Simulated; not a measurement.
# O6ZrBa2Ir, PBE: a self-consistent calculation at fixed positions

Program: an electronic-structure code (development build), plane waves with its own PAW datasets. The cell is a known structure type with other elements put in, then strained and with its atoms displaced. It was generated, and needn't be a real material.

## Input

Lengths are in Å, energies in eV and positions fractional. Keys for the starting density, mixing and convergence are left out.

```yaml
crystal:
  lattice:
    - [-0.008337, 4.237395, 4.330165]
    - [4.301647, -0.005319, 4.327147]
    - [4.273959, 4.206688, 0.022369]
  atoms:
    - { symbol: O, position: [0.737198, 0.306201, 0.260116] }
    - { symbol: O, position: [0.255424, 0.762281, 0.225626] }
    - { symbol: O, position: [0.244451, 0.743635, 0.72788] }
    - { symbol: O, position: [0.754451, 0.206913, 0.78022] }
    - { symbol: O, position: [0.26625, 0.251408, 0.713804] }
    - { symbol: O, position: [0.748462, 0.743276, 0.262744] }
    - { symbol: Zr, position: [0.531208, 0.532515, 0.493004] }
    - { symbol: Ba, position: [0.262256, 0.261799, 0.235821] }
    - { symbol: Ba, position: [0.724657, 0.753858, 0.773967] }
    - { symbol: Ir, position: [0.034709, 0.036538, 0.979268] }
kpoints:
  mp_grid: { grid: [4, 4, 4], shift: [0.0, 0.5, 0.5] }
magnetization:
  spin_polarized: false
scf:
  occupations: { method: fermi_dirac }
  lower_state_search: "off"
hamiltonian:
  pseudopotentials: { kind: paw }
  xc: pbe
basis:
  ecutwfc: 420
```

## Result

- Free energy: -31429.7437 eV per cell, -3142.9744 eV per atom (its zero depends on the PAW datasets)
- Energy extrapolated to zero smearing: -31429.6658 eV per cell
- Valence electrons: 85
- k-points at the start of the run: 32
- Spin: not polarised

Electrons near each atom are the smooth valence density's integral over a sphere (radii in Å: O 0.95, Zr 1.40, Ba 1.40, Ir 1.40). The spheres may overlap, only waves up to 11 Å⁻¹ are summed, and the values aren't ionic charges.

| Atom | Electrons |
|---|---|
| O 1 | 5.63 |
| O 2 | 5.63 |
| O 3 | 5.64 |
| O 4 | 5.62 |
| O 5 | 5.64 |
| O 6 | 5.72 |
| Zr 7 | 10.81 |
| Ba 8 | 7.34 |
| Ba 9 | 7.35 |
| Ir 10 | 15.86 |

Long-wave Fourier components of the smooth valence density, as its integral over the cell times exp(-iG·r), in electrons:

| h k l | d, Å | Re | Im |
|---|---|---|---|
| 1 0 0 | 4.956 | 2.20 | -1.21 |
| 0 1 0 | 4.951 | 3.75 | -0.76 |
| 1 1 1 | 4.942 | 2.64 | -0.94 |
| 0 0 1 | 4.908 | 5.25 | 1.09 |
| 1 1 0 | 4.317 | 18.0 | -8.63 |
| 0 1 1 | 4.292 | 20.3 | 1.35 |
| 1 0 1 | 4.224 | 19.9 | -0.61 |
| 1 2 1 | 3.051 | 12.4 | -6.54 |
| 1 0 -1 | 3.037 | 12.9 | -3.58 |
| 2 1 1 | 3.029 | 11.0 | -8.39 |
| 1 -1 0 | 3.024 | 14.2 | -0.53 |
| 0 1 -1 | 3.010 | 13.2 | -7.31 |
| 1 1 2 | 2.998 | 13.4 | -3.17 |
| 2 2 1 | 2.602 | -3.23 | -2.00 |

This state isn't known to be the ground state.
